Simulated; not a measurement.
# YAu, PBE: a self-consistent calculation at fixed positions

Program: an electronic-structure code (development build), plane waves with its own PAW datasets. The system is an isolated atom, molecule or cluster in a periodic box.

## Input

Lengths are in Å, energies in eV and positions fractional. Keys for the starting density, mixing and convergence are left out.

```yaml
crystal:
  lattice:
    - [6.350457, 0.0, 0.0]
    - [0.0, 10.408622, 0.0]
    - [0.0, 0.0, 9.140295]
  atoms:
    - { symbol: "Y", position: [0.331019, 0.818113, 0.150261] }
    - { symbol: Au, position: [0.277646, 0.918628, 0.496782] }
kpoints:
  mp_grid: { grid: [1, 1, 1], shift: [0.0, 0.0, 0.0] }
magnetization:
  spin_polarized: false
scf:
  occupations: { method: fermi_dirac }
  lower_state_search: "off"
hamiltonian:
  pseudopotentials: { kind: paw }
  xc: pbe
basis:
  ecutwfc: 420
```

## Result

- Free energy: -16993.4816 eV per cell, -8496.7408 eV per atom (its zero depends on the PAW datasets)
- Energy extrapolated to zero smearing: -16993.4373 eV per cell
- Valence electrons: 30
- k-points at the start of the run: 1
- Spin: not polarised

Electrons near each atom are the smooth valence density's integral over a sphere (radii in Å: Y 1.40, Au 1.40). The spheres may overlap, only waves up to 11 Å⁻¹ are summed, and the values aren't ionic charges.

| Atom | Electrons |
|---|---|
| Y 1 | 8.51 |
| Au 2 | 17.65 |

Long-wave Fourier components of the smooth valence density, as its integral over the cell times exp(-iG·r), in electrons:

| h k l | d, Å | Re | Im |
|---|---|---|---|
| 0 1 0 | 10.409 | 20.1 | 17.9 |
| 0 0 1 | 9.140 | -12.6 | -8.26 |
| 0 1 1 | 6.868 | -6.22 | -7.19 |
| 0 1 -1 | 6.868 | -19.8 | -0.45 |
| 1 0 0 | 6.351 | -7.03 | -24.1 |
| 1 1 0 | 5.421 | 10.0 | -21.7 |
| 1 -1 0 | 5.421 | -18.2 | -12.0 |
| 1 0 1 | 5.215 | -5.28 | 15.1 |
| 1 0 -1 | 5.215 | 6.57 | 8.86 |
| 0 2 0 | 5.204 | 3.19 | 19.8 |
| 1 1 1 | 4.663 | -7.82 | 7.54 |
| 1 1 -1 | 4.663 | 2.53 | 14.8 |
| 1 -1 1 | 4.663 | 5.78 | 18.4 |
| 1 -1 -1 | 4.663 | 5.46 | 6.10 |

This state isn't known to be the ground state.
